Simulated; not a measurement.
# Fe2N4C2, a composed functional: a self-consistent calculation at fixed positions

Program: an electronic-structure code (development build), plane waves with its own PAW datasets. The cell is disordered. It was generated, and needn't be a real material.

## Input

Lengths are in Å, energies in eV and positions fractional. Keys for the starting density, mixing and convergence are left out.

```yaml
crystal:
  lattice:
    - [4.392393, -0.097203, 0.128296]
    - [0.332011, 4.727498, -1.50641]
    - [-0.231332, -0.494413, 4.840837]
  atoms:
    - { symbol: Fe, position: [0.098232, 0.880689, 0.236616] }
    - { symbol: Fe, position: [0.443372, 0.382607, 0.270628] }
    - { symbol: "N", position: [0.81413, 0.299171, 0.616699] }
    - { symbol: "N", position: [0.635694, 0.641433, 0.97202] }
    - { symbol: "N", position: [0.37442, 0.869847, 0.788364] }
    - { symbol: "N", position: [0.015553, 0.160573, 0.916216] }
    - { symbol: C, position: [0.243628, 0.436451, 0.772427] }
    - { symbol: C, position: [0.927326, 0.725319, 0.656044] }
kpoints:
  mp_grid: { grid: [4, 4, 4], shift: [0.5, 0.0, 0.5] }
magnetization:
  spin_polarized: false
scf:
  occupations: { method: fermi_dirac, width: 0.023 }
  lower_state_search: "off"
hamiltonian:
  pseudopotentials: { kind: paw }
  xc: { exchange: { pbe: 0.77, slater: 0.23 }, correlation: pbe }
basis:
  ecutwfc: 420
```

## Result

- Free energy: -10909.7409 eV per cell, -1363.7176 eV per atom (its zero depends on the PAW datasets)
- Energy extrapolated to zero smearing: -10909.7226 eV per cell
- Valence electrons: 60
- k-points at the start of the run: 32
- Spin: not polarised

Electrons near each atom are the smooth valence density's integral over a sphere (radii in Å: Fe 1.40, N 1.02, C 1.06). The spheres may overlap, only waves up to 11 Å⁻¹ are summed, and the values aren't ionic charges.

| Atom | Electrons |
|---|---|
| Fe 1 | 14.98 |
| Fe 2 | 14.91 |
| N 3 | 4.31 |
| N 4 | 4.31 |
| N 5 | 4.28 |
| N 6 | 4.31 |
| C 7 | 3.13 |
| C 8 | 3.07 |

Long-wave Fourier components of the smooth valence density, as the integral over the cell of the density times exp(-iG·r), in electrons:

| h k l | d, Å | Re | Im |
|---|---|---|---|
| 0 1 0 | 4.554 | -2.18 | 0.70 |
| 0 0 1 | 4.463 | 3.59 | -11.9 |
| 1 0 0 | 4.392 | 1.22 | -10.5 |
| 0 1 -1 | 4.116 | 3.00 | 4.20 |
| 1 1 0 | 3.215 | 18.3 | 4.10 |
| 1 0 -1 | 3.133 | 9.70 | -4.43 |
| 1 0 1 | 3.128 | -9.02 | 1.31 |
| 1 -1 0 | 3.110 | 13.2 | -12.4 |
| 1 1 -1 | 3.052 | -14.9 | 9.24 |
| 1 -1 1 | 2.958 | -12.0 | -12.0 |
| 0 1 1 | 2.694 | 2.30 | 3.10 |
| 0 2 -1 | 2.467 | -16.1 | -1.11 |
| 0 1 -2 | 2.424 | -3.45 | -0.23 |
| 1 1 1 | 2.316 | 12.0 | -18.4 |

This state isn't known to be the ground state. Spin polarisation was switched off, and a magnetic state may lie much lower.
